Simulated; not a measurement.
# VGa11N12, PBE +U: a self-consistent calculation at fixed positions

Program: an electronic-structure code (development build), plane waves with its own PAW datasets. The cell is a crystal's, with a point defect. It was generated, and needn't be a real material.

## Input

Lengths are in Å, energies in eV and positions fractional. Keys for the starting density, mixing and convergence are left out.

```yaml
crystal:
  lattice:
    - [0.0, 4.48760457, 4.48760457]
    - [4.48760457, 0.0, 4.48760457]
    - [6.73140686, 6.73140686, 0.0]
  atoms:
    - { symbol: V, position: [0.0, 0.0, 0.0], spin: 2.0 }
    - { symbol: Ga, position: [0.0, 0.0, 0.333333333] }
    - { symbol: Ga, position: [0.0, 0.0, 0.666666667] }
    - { symbol: Ga, position: [0.0, 0.5, 0.0] }
    - { symbol: Ga, position: [0.0, 0.5, 0.333333333] }
    - { symbol: Ga, position: [0.0, 0.5, 0.666666667] }
    - { symbol: Ga, position: [0.5, 0.0, 0.0] }
    - { symbol: Ga, position: [0.5, 0.0, 0.333333333] }
    - { symbol: Ga, position: [0.5, 0.0, 0.666666667] }
    - { symbol: Ga, position: [0.5, 0.5, 0.0] }
    - { symbol: Ga, position: [0.5, 0.5, 0.333333333] }
    - { symbol: Ga, position: [0.5, 0.5, 0.666666667] }
    - { symbol: "N", position: [0.128346373, 0.128346373, 0.085564249] }
    - { symbol: "N", position: [0.125, 0.125, 0.416666667] }
    - { symbol: "N", position: [0.128346373, 0.128346373, 0.743307254] }
    - { symbol: "N", position: [0.128346373, 0.614960882, 0.085564249] }
    - { symbol: "N", position: [0.125, 0.625, 0.416666667] }
    - { symbol: "N", position: [0.125, 0.625, 0.75] }
    - { symbol: "N", position: [0.614960882, 0.128346373, 0.085564249] }
    - { symbol: "N", position: [0.625, 0.125, 0.416666667] }
    - { symbol: "N", position: [0.625, 0.125, 0.75] }
    - { symbol: "N", position: [0.625, 0.625, 0.083333333] }
    - { symbol: "N", position: [0.625, 0.625, 0.416666667] }
    - { symbol: "N", position: [0.625, 0.625, 0.75] }
kpoints:
  mp_grid: { grid: [4, 4, 3], shift: [0.5, 0.5, 0.5] }
magnetization:
  spin_polarized: true
scf:
  occupations: { method: fermi_dirac }
hamiltonian:
  pseudopotentials: { kind: paw }
  xc: pbe
  hubbard:
    projectors: all-electron-ortho-atomic
    sites: [{ species: V, l: d, u_eff: 2.39 }]
basis:
  ecutwfc: 420
```

## Result

- Free energy: -49141.9359 eV per cell, -2047.5807 eV per atom (its zero depends on the PAW datasets)
- Energy extrapolated to zero smearing: -49141.9358 eV per cell
- Valence electrons: 216
- k-points at the start of the run: 16
- Spin: collinear

Electrons near each atom are the smooth valence density's integral over a sphere (radii in Å: V 1.40, Ga 1.40, N 1.02). The spheres may overlap, only waves up to 11 Å⁻¹ are summed, and the values aren't ionic charges. The spin moments are the program's own, from other spheres that don't overlap.

| Atom | Electrons | Spin moment, μB |
|---|---|---|
| V 1 | 12.81 | 1.51 |
| Ga 2 | 13.08 | 0.00 |
| Ga 3 | 13.08 | 0.00 |
| Ga 4 | 13.09 | 0.00 |
| Ga 5 | 13.07 | 0.00 |
| Ga 6 | 13.07 | 0.00 |
| Ga 7 | 13.09 | 0.00 |
| Ga 8 | 13.07 | 0.00 |
| Ga 9 | 13.07 | 0.00 |
| Ga 10 | 13.09 | 0.00 |
| Ga 11 | 13.05 | 0.00 |
| Ga 12 | 13.05 | 0.00 |
| N 13 | 5.05 | -0.02 |
| N 14 | 5.02 | 0.00 |
| N 15 | 5.05 | -0.02 |
| N 16 | 5.05 | -0.02 |
| N 17 | 5.02 | 0.00 |
| N 18 | 5.02 | 0.00 |
| N 19 | 5.05 | -0.02 |
| N 20 | 5.02 | 0.00 |
| N 21 | 5.02 | 0.00 |
| N 22 | 5.02 | 0.00 |
| N 23 | 5.02 | 0.00 |
| N 24 | 5.02 | 0.00 |

Eigenvalues of the Hubbard occupation matrices (spin up; spin down):

- V 1 3d: 0.25 0.26 0.26 0.98 0.98; 0.06 0.06 0.20 0.20 0.20

Long-wave Fourier components of the smooth valence density, as its integral over the cell times exp(-iG·r), in electrons:

| h k l | d, Å | Re | Im |
|---|---|---|---|
| 0 0 1 | 7.773 | -0.46 | -0.19 |
| 1 1 1 | 5.496 | -0.72 | 0.28 |
| 0 1 1 | 5.182 | -0.91 | -0.08 |
| 1 0 1 | 5.182 | -0.91 | -0.08 |
| 0 1 0 | 5.182 | -0.69 | -0.43 |
| 1 0 0 | 5.182 | -0.69 | -0.43 |
| 1 1 2 | 4.488 | -0.77 | 0.39 |
| 1 1 0 | 4.488 | -1.13 | 0.00 |
| 0 0 2 | 3.886 | -0.76 | -0.54 |
| 0 1 2 | 3.770 | -1.21 | -0.04 |
| 1 0 2 | 3.770 | -1.21 | -0.04 |
| 0 1 -1 | 3.770 | -0.76 | -0.18 |
| 1 0 -1 | 3.770 | -0.76 | -0.18 |
| 1 1 3 | 3.173 | -0.60 | 0.00 |

This state isn't known to be the ground state.
